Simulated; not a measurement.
# Hf2Os, a composed functional: a self-consistent calculation at fixed positions

Program: an electronic-structure code (development build), plane waves with its own PAW datasets. The cell is a known structure type with other elements put in, at an estimated volume. It was generated, and needn't be a real material.

## Input

Lengths are in Å, energies in eV and positions fractional. Keys for the starting density, mixing and convergence are left out.

```yaml
crystal:
  lattice:
    - [0.0, 3.193269, 0.0]
    - [3.193269, 0.0, 0.0]
    - [1.596634, 1.596634, -5.608395]
  atoms:
    - { symbol: Hf, position: [0.34, 0.34, 0.32] }
    - { symbol: Hf, position: [0.66, 0.66, 0.68] }
    - { symbol: Os, position: [0.0, 0.0, 0.0] }
kpoints:
  mp_grid: { grid: [6, 6, 3], shift: [0.0, 0.0, 0.5] }
magnetization:
  spin_polarized: false
scf:
  occupations: { method: fermi_dirac }
  lower_state_search: "off"
hamiltonian:
  pseudopotentials: { kind: paw }
  xc: { exchange: r2scan, correlation: pbesol }
basis:
  ecutwfc: 500
```

## Result

- Free energy: -42901.4555 eV per cell, -14300.4852 eV per atom (its zero depends on the PAW datasets)
- Energy extrapolated to zero smearing: -42901.4118 eV per cell
- Valence electrons: 68
- k-points at the start of the run: 34
- Spin: not polarised

Electrons near each atom are the smooth valence density's integral over a sphere (radii in Å: Hf 1.40, Os 1.40). The spheres may overlap, only waves up to 11 Å⁻¹ are summed, and the values aren't ionic charges.

| Atom | Electrons |
|---|---|
| Hf 1 | 24.10 |
| Hf 2 | 24.10 |
| Os 3 | 14.83 |

Long-wave Fourier components of the smooth valence density, as the integral over the cell of the density times exp(-iG·r), in electrons:

| h k l | d, Å | Re | Im |
|---|---|---|---|
| 0 0 1 | 5.608 | -5.93 | 0.00 |
| 0 1 0 | 3.071 | -9.57 | 0.00 |
| 0 1 1 | 3.071 | -9.58 | 0.00 |
| 1 0 0 | 3.071 | -9.57 | 0.00 |
| 1 0 1 | 3.071 | -9.58 | 0.00 |
| 0 0 2 | 2.804 | -12.7 | 0.00 |
| 0 1 2 | 2.428 | 36.3 | 0.00 |
| 0 1 -1 | 2.428 | 36.3 | 0.00 |
| 1 0 2 | 2.428 | 36.3 | 0.00 |
| 1 0 -1 | 2.428 | 36.3 | 0.00 |
| 1 1 1 | 2.258 | 33.8 | 0.00 |
| 1 -1 0 | 2.258 | 33.8 | 0.00 |
| 1 1 2 | 2.095 | -5.31 | 0.00 |
| 1 -1 1 | 2.095 | -5.30 | 0.00 |

This state isn't known to be the ground state.
